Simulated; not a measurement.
# Sn2LaNi2, r2SCAN: a self-consistent calculation at fixed positions

Program: an electronic-structure code (development build), plane waves with its own PAW datasets. The cell is disordered. It was generated, and needn't be a real material.

## Input

Lengths are in Å, energies in eV and positions fractional. Keys for the starting density, mixing and convergence are left out.

```yaml
crystal:
  lattice:
    - [5.826132, -0.083218, -0.126683]
    - [0.208585, 4.748641, 0.04833]
    - [-0.003854, -0.870086, 3.923958]
  atoms:
    - { symbol: Sn, position: [0.582558, 0.70452, 0.302733] }
    - { symbol: Sn, position: [0.078522, 0.712891, 0.358848] }
    - { symbol: La, position: [0.856396, 0.151927, 0.966307] }
    - { symbol: Ni, position: [0.360596, 0.430308, 0.685815] }
    - { symbol: Ni, position: [0.360412, 0.965191, 0.883041] }
kpoints:
  mp_grid: { grid: [3, 4, 5], shift: [0.0, 0.0, 0.5] }
magnetization:
  spin_polarized: false
scf:
  occupations: { method: gaussian, width: 0.0232 }
  lower_state_search: "off"
hamiltonian:
  pseudopotentials: { kind: paw }
  xc: r2scan
basis:
  ecutwfc: 500
```

## Result

- Free energy: -30032.2911 eV per cell, -6006.4582 eV per atom (its zero depends on the PAW datasets)
- Energy extrapolated to zero smearing: -30032.2907 eV per cell
- Valence electrons: 75
- k-points at the start of the run: 31
- Spin: not polarised

Electrons near each atom are the smooth valence density's integral over a sphere (radii in Å: Sn 1.40, La 1.40, Ni 1.38). The spheres may overlap, only waves up to 11 Å⁻¹ are summed, and the values aren't ionic charges.

| Atom | Electrons |
|---|---|
| Sn 1 | 12.42 |
| Sn 2 | 12.43 |
| La 3 | 8.27 |
| Ni 4 | 17.46 |
| Ni 5 | 17.57 |

Long-wave Fourier components of the smooth valence density, as the integral over the cell of the density times exp(-iG·r), in electrons:

| h k l | d, Å | Re | Im |
|---|---|---|---|
| 1 0 0 | 5.825 | -16.1 | -19.0 |
| 0 1 0 | 4.650 | -0.45 | 12.1 |
| 0 0 1 | 3.932 | 1.50 | 8.25 |
| 1 1 0 | 3.681 | 2.59 | 0.86 |
| 1 -1 0 | 3.589 | 0.80 | 1.69 |
| 0 1 -1 | 3.363 | 1.16 | -9.41 |
| 1 0 -1 | 3.280 | -20.4 | 13.6 |
| 1 0 1 | 3.239 | 14.6 | -11.8 |
| 1 1 -1 | 2.952 | 2.38 | -16.7 |
| 2 0 0 | 2.913 | 2.82 | 16.5 |
| 1 -1 1 | 2.875 | -12.1 | -0.42 |
| 0 1 1 | 2.737 | 33.8 | -3.89 |
| 2 1 0 | 2.498 | 13.4 | 13.3 |
| 1 1 1 | 2.483 | -8.04 | -15.0 |

This state isn't known to be the ground state. Spin polarisation was switched off, and a magnetic state may lie much lower.
